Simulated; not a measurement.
# NiSbMn, PBE +U with spin-orbit coupling: a self-consistent calculation at fixed positions

Program: an electronic-structure code (development build), plane waves with its own PAW datasets. The cell is a known structure type with other elements put in, then strained and with its atoms displaced. It was generated, and needn't be a real material.

## Input

Lengths are in Å, energies in eV and positions fractional. Keys for the starting density, mixing and convergence are left out.

```yaml
crystal:
  lattice:
    - [-0.002732, 3.117126, 3.099625]
    - [3.118639, 0.009521, 3.087372]
    - [3.105866, 3.092102, 0.022293]
  atoms:
    - { symbol: Ni, position: [0.496029, 0.520174, 0.489345], spin: 2, spin_axis: [-0.00062, 0.70909, 0.70511] }
    - { symbol: Sb, position: [0.980642, 0.017008, 0.006412] }
    - { symbol: Mn, position: [0.263229, 0.249603, 0.228519], spin: 4.5, spin_axis: [-0.00062, 0.70909, 0.70511] }
kpoints:
  mp_grid: { grid: [5, 5, 5], shift: [0.0, 0.5, 0.0] }
magnetization:
  noncollinear: true
  spin_orbit: true
scf:
  occupations: { method: gaussian, width: 0.2565 }
hamiltonian:
  pseudopotentials: { kind: paw_fr }
  xc: pbe
  hubbard:
    projectors: all-electron-ortho-atomic
    sites:
      - { species: Mn, l: d, u: 2.23, j: 0.63 }
      - { species: Ni, l: d, u: 1.91, j: 0.71 }
basis:
  ecutwfc: 420
```

## Result

- Free energy: -16223.9131 eV per cell, -5407.9710 eV per atom (its zero depends on the PAW datasets)
- Energy extrapolated to zero smearing: -16223.8703 eV per cell
- Valence electrons: 48
- k-points at the start of the run: 125
- Spin: spinor wavefunctions
- Total spin moment of the cell: about (0.5, 2.6, 3.4) μB

Electrons near each atom are the smooth valence density's integral over a sphere (radii in Å: Ni 1.38, Sb 1.40, Mn 1.40). The spheres may overlap, only waves up to 11 Å⁻¹ are summed, and the values aren't ionic charges. The spin moments are the program's own, under a smooth weight round each atom that overlaps its neighbours', so an atom can show some of a neighbour's spin and they needn't add up to the total.

| Atom | Electrons | Spin moment (x, y, z), μB |
|---|---|---|
| Ni 1 | 17.35 | 0.06, 0.33, 0.43 |
| Sb 2 | 13.18 | 0.00, -0.02, -0.03 |
| Mn 3 | 14.29 | 0.38, 2.12, 2.77 |

Eigenvalues of the Hubbard occupation matrices (spin and orbital together):

- Ni 1 3d: 0.75 0.77 0.89 0.89 0.90 0.94 0.94 0.95 0.96 0.96
- Mn 3 3d: 0.07 0.08 0.22 0.23 0.25 0.93 0.94 0.94 0.99 0.99

Long-wave Fourier components of the smooth valence density, as its integral over the cell times exp(-iG·r), in electrons:

| h k l | d, Å | Re | Im |
|---|---|---|---|
| 1 0 0 | 3.593 | -5.60 | -10.5 |
| 1 1 1 | 3.589 | -5.19 | 11.6 |
| 0 1 0 | 3.574 | -4.47 | -10.6 |
| 0 0 1 | 3.555 | -3.02 | -12.6 |
| 0 1 1 | 3.114 | 12.4 | -3.64 |
| 1 0 1 | 3.100 | 12.3 | 1.47 |
| 1 1 0 | 3.082 | 12.3 | -0.42 |
| 1 -1 0 | 2.202 | 25.7 | 2.49 |
| 2 1 1 | 2.198 | 26.0 | 0.27 |
| 1 2 1 | 2.194 | 25.8 | -2.21 |
| 1 1 2 | 2.191 | 25.8 | 1.48 |
| 1 0 -1 | 2.187 | 25.6 | -1.20 |
| 0 1 -1 | 2.174 | 25.5 | -3.67 |
| 1 -1 -1 | 1.878 | -3.17 | 7.40 |

This state isn't known to be the ground state.
